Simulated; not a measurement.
# Fe2Cd2O8Co, a composed functional: a self-consistent calculation at fixed positions

Program: an electronic-structure code (development build), plane waves with its own PAW datasets. The cell is a crystal's, with a point defect. It was generated, and needn't be a real material.

## Input

Lengths are in Å, energies in eV and positions fractional. Keys for the starting density, mixing and convergence are left out.

```yaml
crystal:
  lattice:
    - [5.46333, -0.029602, -0.03775]
    - [-0.033249, 6.19338, 0.026296]
    - [-0.040384, 0.021776, 5.122834]
  atoms:
    - { symbol: Fe, position: [0.250616, 0.685441, 0.502379], spin: 4.0 }
    - { symbol: Fe, position: [0.751066, 0.319962, 0.509116], spin: -4.0 }
    - { symbol: Cd, position: [0.248392, 0.199635, 0.008959] }
    - { symbol: Cd, position: [0.781634, 0.836355, 0.993421] }
    - { symbol: O, position: [0.906647, 0.121341, 0.783213] }
    - { symbol: O, position: [0.596806, 0.124149, 0.246218] }
    - { symbol: O, position: [0.072811, 0.90577, 0.235495] }
    - { symbol: O, position: [0.416347, 0.88851, 0.788851] }
    - { symbol: O, position: [0.434074, 0.389805, 0.726037] }
    - { symbol: O, position: [0.088525, 0.390907, 0.26523] }
    - { symbol: O, position: [0.597646, 0.604771, 0.251141] }
    - { symbol: O, position: [0.916061, 0.613829, 0.707942] }
    - { symbol: Co, position: [0.76321, 0.386127, 0.94503], spin: -3.0 }
kpoints:
  mp_grid: { grid: [4, 3, 4], shift: [0.5, 0.0, 0.0] }
magnetization:
  spin_polarized: true
scf:
  occupations: { method: fermi_dirac }
hamiltonian:
  pseudopotentials: { kind: paw }
  xc: { exchange: r2scan, correlation: pbesol }
basis:
  ecutwfc: 500
```

## Result

- Free energy: -35215.8695 eV per cell, -2708.9130 eV per atom (its zero depends on the PAW datasets)
- Energy extrapolated to zero smearing: -35215.7878 eV per cell
- Valence electrons: 137
- k-points at the start of the run: 24
- Spin: collinear
- Total spin moment of the cell: about -1.0 μB

Electrons near each atom are the smooth valence density's integral over a sphere (radii in Å: Fe 1.40, Cd 1.40, O 0.95, Co 1.39). The spheres may overlap, only waves up to 11 Å⁻¹ are summed, and the values aren't ionic charges. The spin moments are the program's own, from other spheres that don't overlap.

| Atom | Electrons | Spin moment, μB |
|---|---|---|
| Fe 1 | 14.70 | 3.95 |
| Fe 2 | 15.30 | -3.62 |
| Cd 3 | 18.90 | 0.06 |
| Cd 4 | 18.91 | 0.09 |
| O 5 | 5.65 | -0.33 |
| O 6 | 5.53 | 0.04 |
| O 7 | 5.51 | 0.72 |
| O 8 | 5.40 | 0.94 |
| O 9 | 5.60 | -0.25 |
| O 10 | 5.57 | 0.13 |
| O 11 | 5.50 | 0.31 |
| O 12 | 5.61 | -0.15 |
| Co 13 | 16.37 | -2.81 |

Long-wave Fourier components of the smooth valence density, as its integral over the cell times exp(-iG·r), in electrons:

| h k l | d, Å | Re | Im |
|---|---|---|---|
| 0 1 0 | 6.193 | -9.01 | -12.8 |
| 1 0 0 | 5.463 | 5.08 | 16.6 |
| 0 0 1 | 5.122 | 20.8 | 5.17 |
| 1 -1 0 | 4.119 | -2.93 | -10.1 |
| 1 1 0 | 4.075 | 6.10 | -6.10 |
| 0 1 1 | 3.963 | 19.2 | -13.9 |
| 0 1 -1 | 3.931 | 15.9 | -5.92 |
| 1 0 -1 | 3.764 | 9.93 | 12.5 |
| 1 0 1 | 3.709 | -2.98 | 11.6 |
| 1 -1 -1 | 3.236 | 35.1 | -0.57 |
| 1 1 -1 | 3.197 | -38.3 | -9.78 |
| 1 -1 1 | 3.184 | 40.6 | -11.1 |
| 1 1 1 | 3.180 | -31.6 | -2.17 |
| 0 2 0 | 3.096 | -24.5 | 16.4 |

This state isn't known to be the ground state.
